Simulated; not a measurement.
# Mo2As4, r2SCAN with spin-orbit coupling: a self-consistent calculation at fixed positions

Program: an electronic-structure code (development build), plane waves with its own PAW datasets. The cell is a crystal's, with a point defect. It was generated, and needn't be a real material.

## Input

Lengths are in Å, energies in eV and positions fractional. Keys for the starting density, mixing and convergence are left out.

```yaml
crystal:
  lattice:
    - [-0.067463, 3.349978, -0.029498]
    - [4.627849, -1.767668, -0.01217]
    - [-0.754392, 1.750466, -6.848262]
  atoms:
    - { symbol: Mo, position: [0.82595, 0.421467, 0.715154], spin: 2, spin_axis: [-0.10612, 0.24625, -0.96338] }
    - { symbol: As, position: [0.150167, 0.63239, 0.302361] }
    - { symbol: As, position: [0.185128, 0.259653, 0.974286] }
    - { symbol: As, position: [0.85768, 0.746146, 0.02184] }
    - { symbol: Mo, position: [0.570056, 0.790774, 0.607778], spin: 2, spin_axis: [-0.10612, 0.24625, -0.96338] }
    - { symbol: As, position: [0.399513, 0.195667, 0.398299] }
kpoints:
  mp_grid: { grid: [6, 4, 3], shift: [0.5, 0.5, 0.5] }
magnetization:
  noncollinear: true
  spin_orbit: true
scf:
  occupations: { method: fermi_dirac, width: 0.1336 }
hamiltonian:
  pseudopotentials: { kind: paw_fr }
  xc: r2scan
basis:
  ecutwfc: 500
```

## Result

- Free energy: -29366.8097 eV per cell, -4894.4683 eV per atom (its zero depends on the PAW datasets)
- Energy extrapolated to zero smearing: -29366.6999 eV per cell
- Valence electrons: 88
- k-points at the start of the run: 72
- Spin: spinor wavefunctions
- Total spin moment of the cell: about (0.0, 0.0, 0.0) μB

Electrons near each atom are the smooth valence density's integral over a sphere (radii in Å: Mo 1.40, As 1.40). The spheres may overlap, only waves up to 11 Å⁻¹ are summed, and the values aren't ionic charges. The spin moments are the program's own, under a smooth weight round each atom that overlaps its neighbours', so an atom can show some of a neighbour's spin and they needn't add up to the total.

| Atom | Electrons | Spin moment (x, y, z), μB |
|---|---|---|
| Mo 1 | 12.94 | 0.00, 0.00, 0.00 |
| As 2 | 14.22 | 0.00, 0.00, 0.00 |
| As 3 | 14.27 | 0.00, 0.00, 0.00 |
| As 4 | 14.30 | 0.00, 0.00, 0.00 |
| Mo 5 | 12.67 | 0.00, 0.00, -0.01 |
| As 6 | 14.08 | 0.00, 0.00, 0.00 |

Long-wave Fourier components of the smooth valence density, as the integral over the cell of the density times exp(-iG·r), in electrons:

| h k l | d, Å | Re | Im |
|---|---|---|---|
| 0 0 1 | 6.837 | -0.60 | -1.02 |
| 0 1 0 | 4.569 | -11.9 | 2.73 |
| 0 1 -1 | 3.984 | -5.28 | 1.62 |
| 0 1 1 | 3.637 | 1.97 | -1.84 |
| 0 0 2 | 3.418 | 9.20 | 5.33 |
| 1 -1 1 | 3.136 | 11.2 | 3.13 |
| 1 -1 0 | 3.065 | 4.62 | -7.36 |
| 1 0 0 | 3.039 | 4.64 | -5.26 |
| 1 0 1 | 3.017 | 2.05 | 0.14 |
| 0 1 -2 | 2.876 | -3.96 | -3.42 |
| 1 -1 2 | 2.675 | 37.8 | -1.43 |
| 0 1 2 | 2.616 | 25.0 | -3.57 |
| 1 0 -1 | 2.587 | 32.3 | 3.70 |
| 1 -1 -1 | 2.549 | 21.5 | -2.10 |

This state isn't known to be the ground state.
